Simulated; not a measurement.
# Mg2V4O8, PBE: a self-consistent calculation at fixed positions

Program: an electronic-structure code (development build), plane waves with its own PAW datasets. The cell is a known structure type with other elements put in, at an estimated volume. It was generated, and needn't be a real material.

## Input

Lengths are in Å, energies in eV and positions fractional. Keys for the starting density, mixing and convergence are left out.

```yaml
crystal:
  lattice:
    - [0.0, 4.04290349, 4.04290349]
    - [4.04290349, 0.0, 4.04290349]
    - [4.04290349, 4.04290349, 0.0]
  atoms:
    - { symbol: Mg, position: [0.0, 0.0, 0.0], spin: 0.0 }
    - { symbol: Mg, position: [0.25, 0.25, 0.25], spin: 0.0 }
    - { symbol: V, position: [0.625, 0.625, 0.625], spin: 2.0 }
    - { symbol: V, position: [0.125, 0.625, 0.625], spin: -2.0 }
    - { symbol: V, position: [0.625, 0.625, 0.125], spin: 2.0 }
    - { symbol: V, position: [0.625, 0.125, 0.625], spin: -2.0 }
    - { symbol: O, position: [0.3873, 0.3873, 0.3873], spin: 0.0 }
    - { symbol: O, position: [0.4119, 0.8627, 0.8627], spin: 0.0 }
    - { symbol: O, position: [0.3873, 0.3873, 0.8381], spin: 0.0 }
    - { symbol: O, position: [0.8627, 0.4119, 0.8627], spin: 0.0 }
    - { symbol: O, position: [0.8381, 0.3873, 0.3873], spin: 0.0 }
    - { symbol: O, position: [0.8627, 0.8627, 0.8627], spin: 0.0 }
    - { symbol: O, position: [0.3873, 0.8381, 0.3873], spin: 0.0 }
    - { symbol: O, position: [0.8627, 0.8627, 0.4119], spin: 0.0 }
kpoints:
  mp_grid: { grid: [4, 4, 4], shift: [0.0, 0.0, 0.0] }
magnetization:
  spin_polarized: true
scf:
  occupations: { method: fermi_dirac }
hamiltonian:
  pseudopotentials: { kind: paw }
  xc: pbe
basis:
  ecutwfc: 420
```

## Result

- Free energy: -20048.6477 eV per cell, -1432.0463 eV per atom (its zero depends on the PAW datasets)
- Energy extrapolated to zero smearing: -20048.5206 eV per cell
- Valence electrons: 120
- k-points at the start of the run: 18
- Spin: collinear
- Total spin moment of the cell: about 0.0 μB

Electrons near each atom are the smooth valence density's integral over a sphere (radii in Å: Mg 1.40, V 1.40, O 0.95). The spheres may overlap, only waves up to 11 Å⁻¹ are summed, and the values aren't ionic charges. The spin moments are the program's own, from other spheres that don't overlap.

| Atom | Electrons | Spin moment, μB |
|---|---|---|
| Mg 1 | 10.13 | 0.00 |
| Mg 2 | 10.13 | 0.00 |
| V 3 | 13.69 | 1.18 |
| V 4 | 13.69 | -1.18 |
| V 5 | 13.69 | 1.18 |
| V 6 | 13.69 | -1.18 |
| O 7 | 5.88 | 0.00 |
| O 8 | 5.88 | 0.00 |
| O 9 | 5.88 | 0.00 |
| O 10 | 5.88 | 0.00 |
| O 11 | 5.88 | 0.00 |
| O 12 | 5.88 | 0.00 |
| O 13 | 5.88 | 0.00 |
| O 14 | 5.88 | 0.00 |

Long-wave Fourier components of the smooth valence density, as its integral over the cell times exp(-iG·r), in electrons:

| h k l | d, Å | Re | Im |
|---|---|---|---|
| 0 0 1 | 4.668 | -10.0 | 10.0 |
| 0 1 0 | 4.668 | -10.0 | 10.0 |
| 1 0 0 | 4.668 | -10.0 | 10.0 |
| 1 1 1 | 4.668 | -10.0 | -10.0 |
| 0 1 -1 | 2.859 | 14.7 | 0.00 |
| 1 0 -1 | 2.859 | 14.7 | 0.00 |
| 1 1 2 | 2.859 | 14.8 | 0.00 |
| 1 2 1 | 2.859 | 14.7 | 0.00 |
| 1 -1 0 | 2.859 | 14.8 | 0.00 |
| 2 1 1 | 2.859 | 14.7 | 0.00 |
| 0 1 2 | 2.438 | 15.6 | 15.6 |
| 0 2 1 | 2.438 | 15.6 | 15.6 |
| 1 0 2 | 2.438 | 15.6 | 15.6 |
| 1 1 -1 | 2.438 | 15.6 | -15.6 |

This state isn't known to be the ground state.
